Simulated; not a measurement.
# Co2B2Yb, PBE +U: a self-consistent calculation at fixed positions

Program: an electronic-structure code (development build), plane waves with its own PAW datasets. The cell is a known structure type with other elements put in, then strained and with its atoms displaced. It was generated, and needn't be a real material.

## Input

Lengths are in Å, energies in eV and positions fractional. Keys for the starting density, mixing and convergence are left out.

```yaml
crystal:
  lattice:
    - [-0.042322, 3.505613, 0.035409]
    - [3.605513, -0.042322, -0.028564]
    - [1.816432, 1.68846, -4.473566]
  atoms:
    - { symbol: Co, position: [0.677881, 0.154143, 0.559287], spin: 3.0 }
    - { symbol: Co, position: [0.300262, 0.723865, 0.502381], spin: -3.0 }
    - { symbol: B, position: [0.36788, 0.329578, 0.261681] }
    - { symbol: B, position: [0.62501, 0.644517, 0.699603] }
    - { symbol: Yb, position: [0.00078, 0.945962, 0.036424], spin: 1.0 }
kpoints:
  mp_grid: { grid: [6, 5, 4], shift: [0.5, 0.5, 0.5] }
magnetization:
  spin_polarized: true
scf:
  occupations: { method: fermi_dirac }
  lower_state_search: "off"
hamiltonian:
  pseudopotentials: { kind: paw }
  xc: pbe
  hubbard:
    projectors: all-electron-ortho-atomic
    sites:
      - { species: Co, l: d, u_eff: 2.81 }
      - { species: Yb, l: f, u_eff: 6.18 }
basis:
  ecutwfc: 420
```

## Result

- Free energy: -24353.5604 eV per cell, -4870.7121 eV per atom (its zero depends on the PAW datasets)
- Energy extrapolated to zero smearing: -24353.5233 eV per cell
- Valence electrons: 64
- k-points at the start of the run: 60
- Spin: collinear, with every site's spin moment under 0.01 μB

Electrons near each atom are the smooth valence density's integral over a sphere (radii in Å: Co 1.39, B 1.15, Yb 1.40). The spheres may overlap, only waves up to 11 Å⁻¹ are summed, and the values aren't ionic charges.

| Atom | Electrons |
|---|---|
| Co 1 | 17.75 |
| Co 2 | 17.77 |
| B 3 | 2.77 |
| B 4 | 3.71 |
| Yb 5 | 22.35 |

Long-wave Fourier components of the smooth valence density, as its integral over the cell times exp(-iG·r), in electrons:

| h k l | d, Å | Re | Im |
|---|---|---|---|
| 0 0 1 | 4.476 | -10.0 | 0.99 |
| 0 1 1 | 3.361 | 14.2 | 1.27 |
| 0 1 0 | 3.326 | 20.2 | 7.92 |
| 1 0 0 | 3.285 | 5.25 | -0.81 |
| 1 0 1 | 3.242 | 20.5 | -4.99 |
| 1 -1 0 | 2.543 | -5.63 | 2.01 |
| 1 1 1 | 2.483 | -3.60 | -3.30 |
| 0 1 2 | 2.316 | 12.0 | -1.22 |
| 1 0 -1 | 2.294 | 25.7 | 5.86 |
| 0 1 -1 | 2.281 | 5.93 | 2.72 |
| 1 0 2 | 2.250 | 12.7 | -5.41 |
| 0 0 2 | 2.238 | 28.8 | -13.7 |
| 1 -1 -1 | 2.235 | 32.8 | -4.01 |
| 1 -1 1 | 2.188 | 28.4 | -17.1 |

This state isn't known to be the ground state.
